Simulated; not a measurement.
# Re2Pb2Cl2O8, a composed functional: a self-consistent calculation at fixed positions

Program: an electronic-structure code (development build), plane waves with its own PAW datasets. The cell is strained, with displaced atoms. It was generated, and needn't be a real material.

## Input

Lengths are in Å, energies in eV and positions fractional. Keys for the starting density, mixing and convergence are left out.

```yaml
crystal:
  lattice:
    - [5.880562, 0.081287, -0.149657]
    - [0.135081, 9.597882, 0.19867]
    - [-0.11766, 0.093992, 4.602949]
  atoms:
    - { symbol: Re, position: [0.993362, 0.126066, 0.260718] }
    - { symbol: Re, position: [0.49761, 0.862273, 0.751185] }
    - { symbol: Pb, position: [0.49451, 0.323355, 0.717575] }
    - { symbol: Pb, position: [0.99982, 0.67714, 0.201679] }
    - { symbol: Cl, position: [0.493087, 0.533903, 0.164416] }
    - { symbol: Cl, position: [0.009914, 0.459399, 0.665592] }
    - { symbol: O, position: [0.995794, 0.953836, 0.155387] }
    - { symbol: O, position: [0.506192, 0.044015, 0.63681] }
    - { symbol: O, position: [0.247956, 0.219576, 0.136283] }
    - { symbol: O, position: [0.243086, 0.775311, 0.626686] }
    - { symbol: O, position: [0.759241, 0.221127, 0.130559] }
    - { symbol: O, position: [0.753869, 0.775161, 0.623785] }
    - { symbol: O, position: [0.006943, 0.135167, 0.613344] }
    - { symbol: O, position: [0.511585, 0.873422, 0.134391] }
kpoints:
  mp_grid: { grid: [3, 2, 4], shift: [0.0, 0.0, 0.0] }
magnetization:
  spin_polarized: false
scf:
  occupations: { method: fermi_dirac }
  lower_state_search: "off"
hamiltonian:
  pseudopotentials: { kind: paw }
  xc: { exchange: { rpbe: 0.57, pbe: 0.43 }, correlation: vwn5 }
basis:
  ecutwfc: 420
```

## Result

- Free energy: -52767.6826 eV per cell, -3769.1202 eV per atom (its zero depends on the PAW datasets)
- Energy extrapolated to zero smearing: -52767.6826 eV per cell
- Valence electrons: 120
- k-points at the start of the run: 14
- Spin: not polarised

Electrons near each atom are the smooth valence density's integral over a sphere (radii in Å: Re 1.40, Pb 1.40, Cl 1.28, O 0.95). The spheres may overlap, only waves up to 11 Å⁻¹ are summed, and the values aren't ionic charges.

| Atom | Electrons |
|---|---|
| Re 1 | 15.74 |
| Re 2 | 14.77 |
| Pb 3 | 11.67 |
| Pb 4 | 11.67 |
| Cl 5 | 6.22 |
| Cl 6 | 6.23 |
| O 7 | 5.77 |
| O 8 | 5.67 |
| O 9 | 5.64 |
| O 10 | 5.69 |
| O 11 | 5.83 |
| O 12 | 5.65 |
| O 13 | 5.91 |
| O 14 | 5.69 |

Long-wave Fourier components of the smooth valence density, as its integral over the cell times exp(-iG·r), in electrons:

| h k l | d, Å | Re | Im |
|---|---|---|---|
| 0 1 0 | 9.589 | 17.7 | 0.33 |
| 1 0 0 | 5.873 | 0.80 | -0.20 |
| 1 1 0 | 5.075 | 0.17 | -3.97 |
| 1 -1 0 | 4.944 | 1.00 | 6.65 |
| 0 2 0 | 4.794 | -16.8 | -0.08 |
| 0 0 1 | 4.595 | -0.98 | -1.02 |
| 0 1 1 | 4.214 | -5.34 | -2.68 |
| 0 1 -1 | 4.078 | 2.59 | 0.79 |
| 1 2 0 | 3.769 | 0.12 | -33.7 |
| 1 0 -1 | 3.714 | -3.09 | 29.8 |
| 1 -2 0 | 3.662 | -0.27 | 33.2 |
| 1 0 1 | 3.531 | -0.63 | -27.9 |
| 1 -1 -1 | 3.481 | 2.21 | 13.8 |
| 1 1 -1 | 3.445 | 2.71 | 16.2 |

This state isn't known to be the ground state.
